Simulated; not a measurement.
# In3Au2Ca2, r2SCAN: a self-consistent calculation at fixed positions

Program: an electronic-structure code (development build), plane waves with its own PAW datasets. The cell is a crystal's, with a point defect. It was generated, and needn't be a real material.

## Input

Lengths are in Å, energies in eV and positions fractional. Keys for the starting density, mixing and convergence are left out.

```yaml
crystal:
  lattice:
    - [4.436609, 0.009742, -0.004236]
    - [2.206832, -5.200968, 0.00364]
    - [0.007051, 0.008139, -7.367291]
  atoms:
    - { symbol: In, position: [0.393213, 0.273627, 0.011121] }
    - { symbol: In, position: [0.599025, 0.793742, 0.468902] }
    - { symbol: In, position: [0.727556, 0.705195, 0.044735] }
    - { symbol: Au, position: [0.821974, 0.429918, 0.704333] }
    - { symbol: Au, position: [0.267241, 0.581702, 0.270566] }
    - { symbol: Ca, position: [0.124378, 0.77533, 0.737654] }
    - { symbol: Ca, position: [0.863563, 0.128793, 0.278298] }
kpoints:
  mp_grid: { grid: [5, 4, 3], shift: [0.0, 0.0, 0.5] }
magnetization:
  spin_polarized: false
scf:
  occupations: { method: methfessel_paxton, width: 0.1393 }
  lower_state_search: "off"
hamiltonian:
  pseudopotentials: { kind: paw }
  xc: r2scan
basis:
  ecutwfc: 500
```

## Result

- Free energy: -46807.3343 eV per cell, -6686.7620 eV per atom (its zero depends on the PAW datasets)
- Energy extrapolated to zero smearing: -46807.3324 eV per cell
- Valence electrons: 97
- k-points at the start of the run: 31
- Spin: not polarised

Electrons near each atom are the smooth valence density's integral over a sphere (radii in Å: In 1.40, Au 1.40, Ca 1.40). The spheres may overlap, only waves up to 11 Å⁻¹ are summed, and the values aren't ionic charges.

| Atom | Electrons |
|---|---|
| In 1 | 11.63 |
| In 2 | 11.69 |
| In 3 | 11.57 |
| Au 4 | 17.92 |
| Au 5 | 18.07 |
| Ca 6 | 8.52 |
| Ca 7 | 8.55 |

Long-wave Fourier components of the smooth valence density, as its integral over the cell times exp(-iG·r), in electrons:

| h k l | d, Å | Re | Im |
|---|---|---|---|
| 0 0 1 | 7.367 | 1.92 | -6.77 |
| 0 1 0 | 5.206 | -23.5 | 13.0 |
| 0 1 -1 | 4.256 | -6.98 | -5.02 |
| 0 1 1 | 4.247 | 2.87 | -12.0 |
| 1 0 0 | 4.088 | -2.28 | 8.00 |
| 1 1 0 | 4.075 | -0.02 | 0.24 |
| 0 0 2 | 3.684 | -12.7 | -5.31 |
| 1 0 1 | 3.579 | -16.2 | 5.42 |
| 1 0 -1 | 3.571 | 9.09 | -13.9 |
| 1 1 1 | 3.567 | 11.0 | 6.11 |
| 1 1 -1 | 3.564 | -26.5 | 16.7 |
| 0 1 -2 | 3.010 | 15.3 | -4.04 |
| 0 1 2 | 3.004 | 11.5 | 8.88 |
| 1 0 2 | 2.740 | -13.4 | 4.43 |

This state isn't known to be the ground state.
